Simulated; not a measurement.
# Eu2Si4Al4, PBE: a self-consistent calculation at fixed positions

Program: an electronic-structure code (development build), plane waves with its own PAW datasets. The cell is strained, with displaced atoms. It was generated, and needn't be a real material.

## Input

Lengths are in Å, energies in eV and positions fractional. Keys for the starting density, mixing and convergence are left out.

```yaml
crystal:
  lattice:
    - [6.292069, 3.593629, -0.021765]
    - [-2.093253, 3.586522, 0.026298]
    - [2.057685, 3.618709, 7.204532]
  atoms:
    - { symbol: Eu, position: [0.980757, 0.050279, 0.991121] }
    - { symbol: Eu, position: [0.492654, 0.483341, 0.012969] }
    - { symbol: Si, position: [0.042356, 0.377674, 0.257374] }
    - { symbol: Si, position: [0.548894, 0.860983, 0.265637] }
    - { symbol: Si, position: [0.456456, 0.148267, 0.734109] }
    - { symbol: Si, position: [0.97661, 0.641553, 0.719847] }
    - { symbol: Al, position: [0.339865, 0.703414, 0.62681] }
    - { symbol: Al, position: [0.861422, 0.170451, 0.619053] }
    - { symbol: Al, position: [0.154086, 0.82228, 0.363889] }
    - { symbol: Al, position: [0.646444, 0.29069, 0.372102] }
kpoints:
  mp_grid: { grid: [3, 5, 3], shift: [0.0, 0.0, 0.0] }
magnetization:
  spin_polarized: false
scf:
  occupations: { method: fermi_dirac }
  lower_state_search: "off"
hamiltonian:
  pseudopotentials: { kind: paw }
  xc: pbe
basis:
  ecutwfc: 420
```

## Result

- Free energy: -22216.3165 eV per cell, -2221.6316 eV per atom (its zero depends on the PAW datasets)
- Energy extrapolated to zero smearing: -22215.4327 eV per cell
- Valence electrons: 62
- k-points at the start of the run: 23
- Spin: not polarised

Electrons near each atom are the smooth valence density's integral over a sphere (radii in Å: Eu 1.40, Si 1.40, Al 1.40). The spheres may overlap, only waves up to 11 Å⁻¹ are summed, and the values aren't ionic charges.

| Atom | Electrons |
|---|---|
| Eu 1 | 14.76 |
| Eu 2 | 14.73 |
| Si 3 | 3.42 |
| Si 4 | 3.49 |
| Si 5 | 3.36 |
| Si 6 | 3.53 |
| Al 7 | 2.18 |
| Al 8 | 2.09 |
| Al 9 | 2.13 |
| Al 10 | 2.15 |

Long-wave Fourier components of the smooth valence density, as its integral over the cell times exp(-iG·r), in electrons:

| h k l | d, Å | Re | Im |
|---|---|---|---|
| 0 0 1 | 7.202 | 22.3 | -0.62 |
| 1 0 0 | 6.488 | 0.18 | 0.59 |
| 1 0 1 | 6.457 | 0.14 | 3.21 |
| 1 0 -1 | 4.013 | -0.47 | -0.85 |
| 0 1 1 | 4.003 | -0.56 | -3.46 |
| 1 0 2 | 3.991 | -0.40 | 3.82 |
| 0 1 0 | 3.976 | -0.30 | -4.84 |
| 2 0 1 | 3.623 | 16.1 | 3.56 |
| 1 -1 0 | 3.617 | 16.2 | 4.10 |
| 0 0 2 | 3.601 | 15.2 | -1.09 |
| 1 1 1 | 3.588 | 17.0 | -0.68 |
| 1 -1 -1 | 3.251 | 17.7 | 4.11 |
| 2 0 0 | 3.244 | 24.1 | 3.01 |
| 2 0 2 | 3.229 | 18.2 | 2.98 |

This state isn't known to be the ground state.
